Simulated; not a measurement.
# Fe2, PBEsol: a self-consistent calculation at fixed positions

Program: an electronic-structure code (development build), plane waves with its own PAW datasets. The cell is a known structure type with other elements put in, at an estimated volume. It was generated, and needn't be a real material.

## Input

Lengths are in Å, energies in eV and positions fractional. Keys for the starting density, mixing and convergence are left out.

```yaml
crystal:
  lattice:
    - [2.9529349, -0.02007832, 0.03393206]
    - [-0.09114662, 2.86939737, -0.02990572]
    - [0.02289496, -0.06383892, 2.79771143]
  atoms:
    - { symbol: Fe, position: [0.984547894, 0.989321579, 0.022926234], spin: 3.54, spin_axis: [0.34726, -0.89333, -0.28526] }
    - { symbol: Fe, position: [0.473430889, 0.476136842, 0.529685559], spin: 3.54, spin_axis: [-0.42727, -0.83585, 0.34466] }
kpoints:
  mp_grid: { grid: [6, 6, 6], shift: [0.0, 0.0, 0.5] }
magnetization:
  noncollinear: true
  spin_orbit: false
scf:
  occupations: { method: fermi_dirac }
hamiltonian:
  pseudopotentials: { kind: paw }
  xc: pbesol
basis:
  ecutwfc: 420
```

## Result

The moments were held by a constraint that the input above leaves out: spin_locking {"lock_directions": true}.

- Free energy: -8897.4321 eV per cell, -4448.7161 eV per atom (its zero depends on the PAW datasets)
- Energy extrapolated to zero smearing: -8897.3937 eV per cell
- Valence electrons: 32
- k-points at the start of the run: 108
- Spin: spinor wavefunctions
- Total spin moment of the cell: about (-0.2, -4.0, 0.1) μB

Electrons near each atom are the smooth valence density's integral over a sphere (radii in Å: Fe 1.40). The spheres may overlap, only waves up to 11 Å⁻¹ are summed, and the values aren't ionic charges. The spin moments are the program's own, under a smooth weight round each atom that overlaps its neighbours', so an atom can show some of a neighbour's spin and they needn't add up to the total.

| Atom | Electrons | Spin moment (x, y, z), μB |
|---|---|---|
| Fe 1 | 15.92 | 0.76, -2.03, -0.62 |
| Fe 2 | 15.92 | -0.94, -1.91, 0.76 |

Long-wave Fourier components of the smooth valence density, as its integral over the cell times exp(-iG·r), in electrons:

| h k l | d, Å | Re | Im |
|---|---|---|---|
| 1 0 0 | 2.950 | 0.10 | -0.79 |
| 0 1 0 | 2.867 | 0.10 | -0.92 |
| 0 0 1 | 2.796 | 0.08 | 0.46 |
| 1 -1 0 | 2.096 | 17.4 | 0.41 |
| 1 0 1 | 2.049 | 17.1 | -0.57 |
| 0 1 -1 | 2.036 | 16.3 | 4.58 |
| 1 1 0 | 2.018 | 16.3 | 3.99 |
| 1 0 -1 | 2.011 | 16.0 | 4.90 |
| 0 1 1 | 1.970 | 16.4 | -0.93 |
| 1 -1 1 | 1.708 | 0.06 | 0.39 |
| 1 -1 -1 | 1.648 | 0.04 | -0.20 |
| 1 1 -1 | 1.645 | 0.52 | -1.20 |
| 1 1 1 | 1.629 | 0.05 | -0.73 |
| 2 0 0 | 1.475 | 11.1 | 3.00 |
